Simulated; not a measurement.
# O4Na2Mn2, r2SCAN +U: a self-consistent calculation at fixed positions

Program: an electronic-structure code (development build), plane waves with its own PAW datasets. The cell matches entry 1527918 of the Crystallography Open Database, at 0.995 times its volume per atom.

## Input

Lengths are in Å, energies in eV and positions fractional. Keys for the starting density, mixing and convergence are left out.

```yaml
crystal:
  lattice:
    - [2.80985121, 1.42738445, 0.0]
    - [2.80985121, -1.42738445, 0.0]
    - [4.48228663, 0.0, -10.61103627]
  atoms:
    - { symbol: O, position: [0.278, 0.278, 0.1025] }
    - { symbol: O, position: [0.278, 0.278, 0.6025] }
    - { symbol: O, position: [0.722, 0.722, 0.3975] }
    - { symbol: O, position: [0.722, 0.722, 0.8975] }
    - { symbol: Na, position: [0.5, 0.5, 0.25] }
    - { symbol: Na, position: [0.5, 0.5, 0.75] }
    - { symbol: Mn, position: [0.0, 0.0, 0.0], spin: 4.5 }
    - { symbol: Mn, position: [0.0, 0.0, 0.5], spin: 4.5 }
kpoints:
  mp_grid: { grid: [7, 7, 2], shift: [0.0, 0.0, 0.0] }
magnetization:
  spin_polarized: true
scf:
  occupations: { method: fermi_dirac }
  lower_state_search: "off"
hamiltonian:
  pseudopotentials: { kind: paw }
  xc: r2scan
  hubbard:
    projectors: all-electron-ortho-atomic
    sites: [{ species: Mn, l: d, u_eff: 4.64 }]
basis:
  ecutwfc: 500
```

## Result

- Free energy: -13061.9073 eV per cell, -1632.7384 eV per atom (its zero depends on the PAW datasets)
- Energy extrapolated to zero smearing: -13061.9072 eV per cell
- Valence electrons: 72
- k-points at the start of the run: 32
- Spin: collinear
- Total spin moment of the cell: about 8.0 μB

Electrons near each atom are the smooth valence density's integral over a sphere (radii in Å: O 0.95, Na 1.40, Mn 1.40). The spheres may overlap, only waves up to 11 Å⁻¹ are summed, and the values aren't ionic charges. The spin moments are the program's own, from other spheres that don't overlap.

| Atom | Electrons | Spin moment, μB |
|---|---|---|
| O 1 | 5.76 | -0.04 |
| O 2 | 5.76 | -0.04 |
| O 3 | 5.76 | -0.04 |
| O 4 | 5.76 | -0.04 |
| Na 5 | 8.56 | 0.00 |
| Na 6 | 8.56 | 0.00 |
| Mn 7 | 14.83 | 3.52 |
| Mn 8 | 14.83 | 3.52 |

Long-wave Fourier components of the smooth valence density, as its integral over the cell times exp(-iG·r), in electrons:

| h k l | d, Å | Re | Im |
|---|---|---|---|
| 0 0 2 | 5.306 | 16.1 | 0.00 |
| 1 1 2 | 2.794 | 7.77 | 0.00 |
| 0 0 4 | 2.653 | 17.5 | 0.00 |
| 1 1 0 | 2.588 | 15.7 | 0.00 |
| 0 1 0 | 2.500 | 3.07 | 0.00 |
| 1 0 0 | 2.500 | 3.07 | 0.00 |
| 0 1 2 | 2.446 | 14.6 | 0.00 |
| 1 0 2 | 2.446 | 14.6 | 0.00 |
| 1 1 4 | 2.370 | 43.9 | 0.00 |
| 0 1 -2 | 2.114 | 38.8 | 0.00 |
| 1 0 -2 | 2.114 | 38.8 | 0.00 |
| 1 1 -2 | 2.035 | -2.87 | 0.00 |
| 0 1 4 | 2.018 | -0.26 | 0.00 |
| 1 0 4 | 2.018 | -0.26 | 0.00 |

This state isn't known to be the ground state.
